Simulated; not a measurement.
# Hg2P2O8Li2, PBE: a self-consistent calculation at fixed positions

Program: an electronic-structure code (development build), plane waves with its own PAW datasets. The cell is strained, with displaced atoms. It was generated, and needn't be a real material.

## Input

Lengths are in Å, energies in eV and positions fractional. Keys for the starting density, mixing and convergence are left out.

```yaml
crystal:
  lattice:
    - [4.364803, -0.00938, 0.003166]
    - [-0.00938, 4.488393, -0.074138]
    - [0.005549, -0.129913, 8.020583]
  atoms:
    - { symbol: Hg, position: [0.504363, 0.018564, 0.171822] }
    - { symbol: Hg, position: [0.994845, 0.48145, 0.837633] }
    - { symbol: P, position: [0.001181, 0.478521, 0.260247] }
    - { symbol: P, position: [0.514369, 0.003121, 0.739843] }
    - { symbol: O, position: [0.185399, 0.315084, 0.129763] }
    - { symbol: O, position: [0.336585, 0.767129, 0.859958] }
    - { symbol: O, position: [0.810625, 0.722798, 0.139243] }
    - { symbol: O, position: [0.707139, 0.185069, 0.844213] }
    - { symbol: O, position: [0.21854, 0.711088, 0.356326] }
    - { symbol: O, position: [0.676151, 0.798586, 0.625213] }
    - { symbol: O, position: [0.780447, 0.303495, 0.373887] }
    - { symbol: O, position: [0.32992, 0.168816, 0.63346] }
    - { symbol: Li, position: [0.500774, 0.4923, 0.475607] }
    - { symbol: Li, position: [0.985041, 0.993128, 0.482625] }
kpoints:
  mp_grid: { grid: [4, 4, 3], shift: [0.0, 0.0, 0.5] }
magnetization:
  spin_polarized: false
scf:
  occupations: { method: fermi_dirac }
  lower_state_search: "off"
hamiltonian:
  pseudopotentials: { kind: paw }
  xc: pbe
basis:
  ecutwfc: 420
```

## Result

- Free energy: -34087.7007 eV per cell, -2434.8358 eV per atom (its zero depends on the PAW datasets)
- Energy extrapolated to zero smearing: -34087.7007 eV per cell
- Valence electrons: 104
- k-points at the start of the run: 26
- Spin: not polarised

Electrons near each atom are the smooth valence density's integral over a sphere (radii in Å: Hg 1.40, P 1.39, O 0.95, Li 1.40). The spheres may overlap, only waves up to 11 Å⁻¹ are summed, and the values aren't ionic charges.

| Atom | Electrons |
|---|---|
| Hg 1 | 18.95 |
| Hg 2 | 19.02 |
| P 3 | 9.02 |
| P 4 | 11.23 |
| O 5 | 5.98 |
| O 6 | 5.84 |
| O 7 | 5.82 |
| O 8 | 6.17 |
| O 9 | 5.88 |
| O 10 | 6.02 |
| O 11 | 5.92 |
| O 12 | 6.07 |
| Li 13 | 4.40 |
| Li 14 | 3.70 |

Long-wave Fourier components of the smooth valence density, as its integral over the cell times exp(-iG·r), in electrons:

| h k l | d, Å | Re | Im |
|---|---|---|---|
| 0 0 1 | 8.017 | 11.5 | -0.78 |
| 0 1 0 | 4.487 | 0.89 | -2.57 |
| 1 0 0 | 4.365 | -3.08 | 2.11 |
| 0 0 2 | 4.009 | -21.8 | 1.37 |
| 0 1 -1 | 3.971 | -2.51 | 10.1 |
| 0 1 1 | 3.862 | -1.60 | -12.4 |
| 1 0 1 | 3.836 | 1.88 | 9.20 |
| 1 0 -1 | 3.831 | 3.91 | -10.5 |
| 1 -1 0 | 3.135 | -30.2 | 2.60 |
| 1 1 0 | 3.122 | -27.8 | 0.21 |
| 0 1 -2 | 3.039 | -1.94 | 25.0 |
| 1 0 2 | 2.954 | 1.43 | 20.2 |
| 1 0 -2 | 2.950 | 2.19 | -20.9 |
| 1 -1 1 | 2.944 | -16.9 | 1.75 |

This state isn't known to be the ground state.
